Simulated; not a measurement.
# Pr2Ag2, a composed functional: a self-consistent calculation at fixed positions

Program: an electronic-structure code (development build), plane waves with its own PAW datasets. The cell is disordered. It was generated, and needn't be a real material.

## Input

Lengths are in Å, energies in eV and positions fractional. Keys for the starting density, mixing and convergence are left out.

```yaml
crystal:
  lattice:
    - [4.991129, 1.301451, -0.21021]
    - [-0.270998, 4.101463, 0.340057]
    - [0.07092, 0.2356, 5.549233]
  atoms:
    - { symbol: Pr, position: [0.407643, 0.25341, 0.276003] }
    - { symbol: Pr, position: [0.925917, 0.718264, 0.578606] }
    - { symbol: Ag, position: [0.917715, 0.152723, 0.993013] }
    - { symbol: Ag, position: [0.415845, 0.818951, 0.861596] }
kpoints:
  mp_grid: { grid: [4, 5, 3], shift: [0.0, 0.0, 0.0] }
magnetization:
  spin_polarized: false
scf:
  occupations: { method: tetrahedron }
  lower_state_search: "off"
hamiltonian:
  pseudopotentials: { kind: paw }
  xc: { exchange: { rpbe: 0.17, b88: 0.83 }, correlation: pbesol }
basis:
  ecutwfc: 420
```

## Result

- Free energy: -29167.9910 eV per cell, -7291.9978 eV per atom (its zero depends on the PAW datasets)
- Valence electrons: 64
- k-points at the start of the run: 31
- Spin: not polarised

Electrons near each atom are the smooth valence density's integral over a sphere (radii in Å: Pr 1.40, Ag 1.40). The spheres may overlap, only waves up to 11 Å⁻¹ are summed, and the values aren't ionic charges.

| Atom | Electrons |
|---|---|
| Pr 1 | 10.43 |
| Pr 2 | 10.43 |
| Ag 3 | 18.08 |
| Ag 4 | 18.08 |

Long-wave Fourier components of the smooth valence density, as its integral over the cell times exp(-iG·r), in electrons:

| h k l | d, Å | Re | Im |
|---|---|---|---|
| 0 0 1 | 5.507 | 17.3 | 8.49 |
| 1 0 0 | 5.070 | 0.62 | -1.07 |
| 0 1 0 | 4.020 | 13.2 | 1.18 |
| 1 0 -1 | 3.809 | -0.01 | 0.10 |
| 1 0 1 | 3.655 | -0.29 | 0.20 |
| 1 1 0 | 3.484 | 6.22 | -8.87 |
| 0 1 1 | 3.467 | -5.95 | -3.61 |
| 0 1 -1 | 3.064 | 28.5 | -11.0 |
| 1 1 1 | 3.062 | 28.6 | -15.7 |
| 1 -1 0 | 2.897 | -4.53 | 9.79 |
| 1 1 -1 | 2.839 | 3.10 | -19.8 |
| 0 0 2 | 2.754 | 7.78 | 10.1 |
| 1 -1 -1 | 2.697 | 0.68 | 29.6 |
| 2 0 0 | 2.535 | 15.3 | 26.3 |

This state isn't known to be the ground state.
